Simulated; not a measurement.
# SiNH5, PBE: a self-consistent calculation at fixed positions

Program: an electronic-structure code (development build), plane waves with its own PAW datasets. The system is an isolated atom, molecule or cluster in a periodic box.

## Input

Lengths are in Å, energies in eV and positions fractional. Keys for the starting density, mixing and convergence are left out.

```yaml
crystal:
  lattice:
    - [10.273788, 0.0, 0.0]
    - [0.0, 9.747139, 0.0]
    - [0.0, 0.0, 9.52886]
  atoms:
    - { symbol: Si, position: [0.573733485, 0.501428766, 0.471806923] }
    - { symbol: "N", position: [0.401393438, 0.532984595, 0.482092019] }
    - { symbol: H, position: [0.622240393, 0.483836666, 0.607586731] }
    - { symbol: H, position: [0.636039659, 0.616374481, 0.414044778] }
    - { symbol: H, position: [0.599144844, 0.383625519, 0.39365069] }
    - { symbol: H, position: [0.367630231, 0.467411291, 0.556169774] }
    - { symbol: H, position: [0.363960341, 0.494068786, 0.392413269] }
kpoints:
  mp_grid: { grid: [1, 1, 1], shift: [0.0, 0.0, 0.0] }
magnetization:
  spin_polarized: false
scf:
  occupations: { method: gaussian, width: 0.0186 }
  lower_state_search: "off"
hamiltonian:
  pseudopotentials: { kind: paw }
  xc: pbe
basis:
  ecutwfc: 420
```

## Result

- Free energy: -1099.8359 eV per cell, -157.1194 eV per atom (its zero depends on the PAW datasets)
- Energy extrapolated to zero smearing: -1099.8359 eV per cell
- Valence electrons: 14
- k-points at the start of the run: 1
- Spin: not polarised

Electrons near each atom are the smooth valence density's integral over a sphere (radii in Å: Si 1.40, N 1.02, H 0.66). The spheres may overlap, only waves up to 11 Å⁻¹ are summed, and the values aren't ionic charges.

| Atom | Electrons |
|---|---|
| Si 1 | 4.56 |
| N 2 | 5.36 |
| H 3 | 0.78 |
| H 4 | 0.78 |
| H 5 | 0.79 |
| H 6 | 0.97 |
| H 7 | 0.98 |

Long-wave Fourier components of the smooth valence density, as its integral over the cell times exp(-iG·r), in electrons:

| h k l | d, Å | Re | Im |
|---|---|---|---|
| 1 0 0 | 10.274 | -10.5 | -0.64 |
| 0 1 0 | 9.747 | -12.5 | 0.85 |
| 0 0 1 | 9.529 | -12.3 | -1.90 |
| 1 1 0 | 7.071 | 9.88 | 0.39 |
| 1 -1 0 | 7.071 | 8.93 | 1.53 |
| 1 0 1 | 6.986 | 9.32 | 2.41 |
| 1 0 -1 | 6.986 | 9.20 | -0.47 |
| 0 1 1 | 6.814 | 11.1 | 0.60 |
| 0 1 -1 | 6.814 | 10.8 | -2.37 |
| 1 1 1 | 5.678 | -8.64 | -1.74 |
| 1 1 -1 | 5.678 | -8.82 | 0.58 |
| 1 -1 1 | 5.678 | -7.70 | -2.92 |
| 1 -1 -1 | 5.678 | -8.04 | -0.69 |
| 2 0 0 | 5.137 | 2.94 | 1.13 |

This state isn't known to be the ground state.
